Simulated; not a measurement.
# Mg2C2O6, PBE: a self-consistent calculation at fixed positions

Program: an electronic-structure code (development build), plane waves with its own PAW datasets. The cell is strained, with displaced atoms. It was generated, and needn't be a real material.

## Input

Lengths are in Å, energies in eV and positions fractional. Keys for the starting density, mixing and convergence are left out.

```yaml
crystal:
  lattice:
    - [2.315159, 4.023207, -0.025915]
    - [-2.331676, 4.032744, 0.042999]
    - [-0.068941, -2.674662, 5.04218]
  atoms:
    - { symbol: Mg, position: [0.999442, 0.997979, 0.975556] }
    - { symbol: Mg, position: [0.508863, 0.496235, 0.489676] }
    - { symbol: C, position: [0.206105, 0.267121, 0.748294] }
    - { symbol: C, position: [0.704738, 0.778671, 0.245111] }
    - { symbol: O, position: [0.524352, 0.999829, 0.753841] }
    - { symbol: O, position: [0.236581, 0.50974, 0.763768] }
    - { symbol: O, position: [0.966746, 0.228207, 0.766721] }
    - { symbol: O, position: [0.456899, 0.017886, 0.28255] }
    - { symbol: O, position: [0.758312, 0.494722, 0.27055] }
    - { symbol: O, position: [0.016491, 0.754777, 0.226362] }
kpoints:
  mp_grid: { grid: [5, 5, 4], shift: [0.5, 0.0, 0.5] }
magnetization:
  spin_polarized: false
scf:
  occupations: { method: fermi_dirac }
  lower_state_search: "off"
hamiltonian:
  pseudopotentials: { kind: paw }
  xc: pbe
basis:
  ecutwfc: 420
```

## Result

- Free energy: -7756.8623 eV per cell, -775.6862 eV per atom (its zero depends on the PAW datasets)
- Energy extrapolated to zero smearing: -7756.8623 eV per cell
- Valence electrons: 64
- k-points at the start of the run: 50
- Spin: not polarised

Electrons near each atom are the smooth valence density's integral over a sphere (radii in Å: Mg 1.40, C 1.06, O 0.95). The spheres may overlap, only waves up to 11 Å⁻¹ are summed, and the values aren't ionic charges.

| Atom | Electrons |
|---|---|
| Mg 1 | 9.88 |
| Mg 2 | 9.22 |
| C 3 | 6.28 |
| C 4 | 6.12 |
| O 5 | 5.91 |
| O 6 | 6.18 |
| O 7 | 6.09 |
| O 8 | 6.20 |
| O 9 | 6.03 |
| O 10 | 5.82 |

Long-wave Fourier components of the smooth valence density, as its integral over the cell times exp(-iG·r), in electrons:

| h k l | d, Å | Re | Im |
|---|---|---|---|
| 0 0 1 | 5.046 | 0.20 | 0.90 |
| 0 1 0 | 3.923 | 1.07 | -0.42 |
| 1 1 -1 | 3.889 | 2.86 | 0.39 |
| 1 0 0 | 3.860 | 0.86 | 0.48 |
| 1 0 -1 | 3.583 | 6.40 | -3.76 |
| 1 1 0 | 3.562 | 2.87 | -0.50 |
| 0 1 -1 | 3.518 | 1.17 | -0.99 |
| 0 1 1 | 2.798 | 24.3 | 2.19 |
| 1 1 -2 | 2.752 | 20.4 | -1.16 |
| 1 0 1 | 2.723 | 24.0 | 1.47 |
| 0 0 2 | 2.523 | -13.6 | 5.90 |
| 1 0 -2 | 2.446 | -0.61 | 1.17 |
| 1 1 1 | 2.425 | -0.63 | 2.78 |
| 0 1 -2 | 2.389 | -2.87 | -0.89 |

This state isn't known to be the ground state.
